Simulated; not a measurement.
# Tl2Ga2Se4, r2SCAN: a self-consistent calculation at fixed positions

Program: an electronic-structure code (development build), plane waves with its own PAW datasets. The cell is a known structure type with other elements put in, at an estimated volume. It was generated, and needn't be a real material.

## Input

Lengths are in Å, energies in eV and positions fractional. Keys for the starting density, mixing and convergence are left out.

```yaml
crystal:
  lattice:
    - [0.0, 6.218587, 0.0]
    - [6.218587, 0.0, 0.0]
    - [3.109293, 3.109293, -5.554823]
  atoms:
    - { symbol: Tl, position: [0.0, 0.0, 0.0] }
    - { symbol: Tl, position: [0.75, 0.25, 0.5] }
    - { symbol: Ga, position: [0.5, 0.5, 0.0] }
    - { symbol: Ga, position: [0.25, 0.75, 0.5] }
    - { symbol: Se, position: [0.375, 0.405, 0.75] }
    - { symbol: Se, position: [0.595, 0.125, 0.25] }
    - { symbol: Se, position: [0.875, 0.845, 0.75] }
    - { symbol: Se, position: [0.155, 0.625, 0.25] }
kpoints:
  mp_grid: { grid: [4, 4, 3], shift: [0.0, 0.0, 0.0] }
magnetization:
  spin_polarized: false
scf:
  occupations: { method: cold, width: 0.0118 }
  lower_state_search: "off"
hamiltonian:
  pseudopotentials: { kind: paw }
  xc: r2scan
basis:
  ecutwfc: 500
```

## Result

- Free energy: -52411.7935 eV per cell, -6551.4742 eV per atom (its zero depends on the PAW datasets)
- Energy extrapolated to zero smearing: -52411.7934 eV per cell
- Valence electrons: 116
- k-points at the start of the run: 17
- Spin: not polarised

Electrons near each atom are the smooth valence density's integral over a sphere (radii in Å: Tl 1.40, Ga 1.40, Se 1.40). The spheres may overlap, only waves up to 11 Å⁻¹ are summed, and the values aren't ionic charges.

| Atom | Electrons |
|---|---|
| Tl 1 | 11.40 |
| Tl 2 | 11.40 |
| Ga 3 | 11.97 |
| Ga 4 | 11.97 |
| Se 5 | 15.13 |
| Se 6 | 15.13 |
| Se 7 | 15.13 |
| Se 8 | 15.13 |

Long-wave Fourier components of the smooth valence density, as its integral over the cell times exp(-iG·r), in electrons:

| h k l | d, Å | Re | Im |
|---|---|---|---|
| 0 1 0 | 5.426 | -4.57 | 4.57 |
| 0 1 1 | 5.426 | -4.57 | -4.57 |
| 1 0 0 | 5.426 | -4.57 | -4.57 |
| 1 0 1 | 5.426 | -4.57 | 4.57 |
| 1 1 0 | 3.448 | 35.1 | 46.6 |
| 1 1 2 | 3.448 | 35.1 | -46.6 |
| 1 -1 1 | 3.448 | 35.1 | 46.6 |
| 1 -1 -1 | 3.448 | 35.1 | -46.6 |
| 0 1 -1 | 3.182 | 1.18 | 1.17 |
| 1 0 -1 | 3.182 | 1.17 | -1.18 |
| 0 1 2 | 3.182 | 1.18 | -1.17 |
| 1 0 2 | 3.182 | 1.17 | 1.18 |
| 0 2 1 | 3.109 | -10.2 | 0.00 |
| 2 0 1 | 3.109 | -10.2 | 0.00 |

This state isn't known to be the ground state.
